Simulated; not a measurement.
# Be6Li6P6, r2SCAN: a self-consistent calculation at fixed positions

Program: an electronic-structure code (development build), plane waves with its own PAW datasets. The cell is a slab in vacuum. It was generated, and needn't be a real material.

## Input

Lengths are in Å, energies in eV and positions fractional. Keys for the starting density, mixing and convergence are left out.

```yaml
crystal:
  lattice:
    - [3.681055, 0.0, 0.0]
    - [0.056031, 3.65846, 0.0]
    - [0.0, 0.0, 33.3618178]
  atoms:
    - { symbol: Be, position: [0.986794, 0.990548, 0.31636309] }
    - { symbol: Be, position: [0.966627, 0.004754, 0.50011812] }
    - { symbol: Be, position: [0.960834, 0.012041, 0.68493966] }
    - { symbol: Be, position: [0.480159, 0.495852, 0.31511811] }
    - { symbol: Be, position: [0.468824, 0.506925, 0.50033021] }
    - { symbol: Be, position: [0.454946, 0.497353, 0.68436459] }
    - { symbol: Li, position: [0.504365, 0.000441, 0.25393742] }
    - { symbol: Li, position: [0.476464, 0.00811, 0.43914866] }
    - { symbol: Li, position: [0.453892, 0.996268, 0.6228511] }
    - { symbol: Li, position: [0.98464, 0.510865, 0.37992424] }
    - { symbol: Li, position: [0.95993, 0.505772, 0.56375859] }
    - { symbol: Li, position: [0.948167, 0.508197, 0.74606258] }
    - { symbol: P, position: [0.480496, 0.014717, 0.35637742] }
    - { symbol: P, position: [0.454141, 0.018532, 0.54018246] }
    - { symbol: P, position: [0.446525, 0.018048, 0.72351157] }
    - { symbol: P, position: [0.996943, 0.49689, 0.27599958] }
    - { symbol: P, position: [0.992414, 0.496745, 0.46015034] }
    - { symbol: P, position: [0.94824, 0.497353, 0.64360189] }
kpoints:
  mp_grid: { grid: [5, 5, 1], shift: [0.0, 0.5, 0.0] }
magnetization:
  spin_polarized: false
scf:
  occupations: { method: fermi_dirac }
hamiltonian:
  pseudopotentials: { kind: paw }
  xc: r2scan
basis:
  ecutwfc: 500
efield:
  axis: 3
  dipole_correction: true
  amplitude: 0.189
```

## Result

- Free energy: -6356.7569 eV per cell, -353.1532 eV per atom (its zero depends on the PAW datasets)
- Energy extrapolated to zero smearing: -6356.7569 eV per cell
- Valence electrons: 60
- k-points at the start of the run: 13
- Spin: not polarised

Electrons near each atom are the smooth valence density's integral over a sphere (radii in Å: Be 1.31, Li 1.40, P 1.39). The spheres may overlap, only waves up to 11 Å⁻¹ are summed, and the values aren't ionic charges.

| Atom | Electrons |
|---|---|
| Be 1 | 2.07 |
| Be 2 | 2.09 |
| Be 3 | 2.10 |
| Be 4 | 2.09 |
| Be 5 | 2.10 |
| Be 6 | 2.10 |
| Li 7 | 2.57 |
| Li 8 | 2.69 |
| Li 9 | 2.69 |
| Li 10 | 2.66 |
| Li 11 | 2.67 |
| Li 12 | 2.56 |
| P 13 | 4.70 |
| P 14 | 4.72 |
| P 15 | 4.74 |
| P 16 | 4.71 |
| P 17 | 4.73 |
| P 18 | 4.71 |

Long-wave Fourier components of the smooth valence density, as its integral over the cell times exp(-iG·r), in electrons:

| h k l | d, Å | Re | Im |
|---|---|---|---|
| 0 0 1 | 33.362 | -34.5 | 0.08 |
| 0 0 2 | 16.681 | -5.75 | -0.13 |
| 0 0 3 | 11.121 | 11.4 | 0.02 |
| 0 0 4 | 8.341 | 6.76 | 0.20 |
| 0 0 5 | 6.672 | -10.3 | -0.26 |
| 0 0 6 | 5.560 | -0.71 | 0.11 |
| 0 0 7 | 4.766 | 1.96 | -0.03 |
| 0 0 8 | 4.170 | 4.83 | 0.09 |
| 0 0 9 | 3.707 | -0.99 | -0.15 |
| 1 0 0 | 3.681 | 0.07 | -0.51 |
| 0 1 0 | 3.659 | -0.04 | -0.82 |
| 1 0 1 | 3.658 | -0.19 | 0.69 |
| 1 0 -1 | 3.658 | 0.05 | 0.32 |
| 0 1 1 | 3.637 | 0.18 | 0.27 |

This state isn't known to be the ground state.
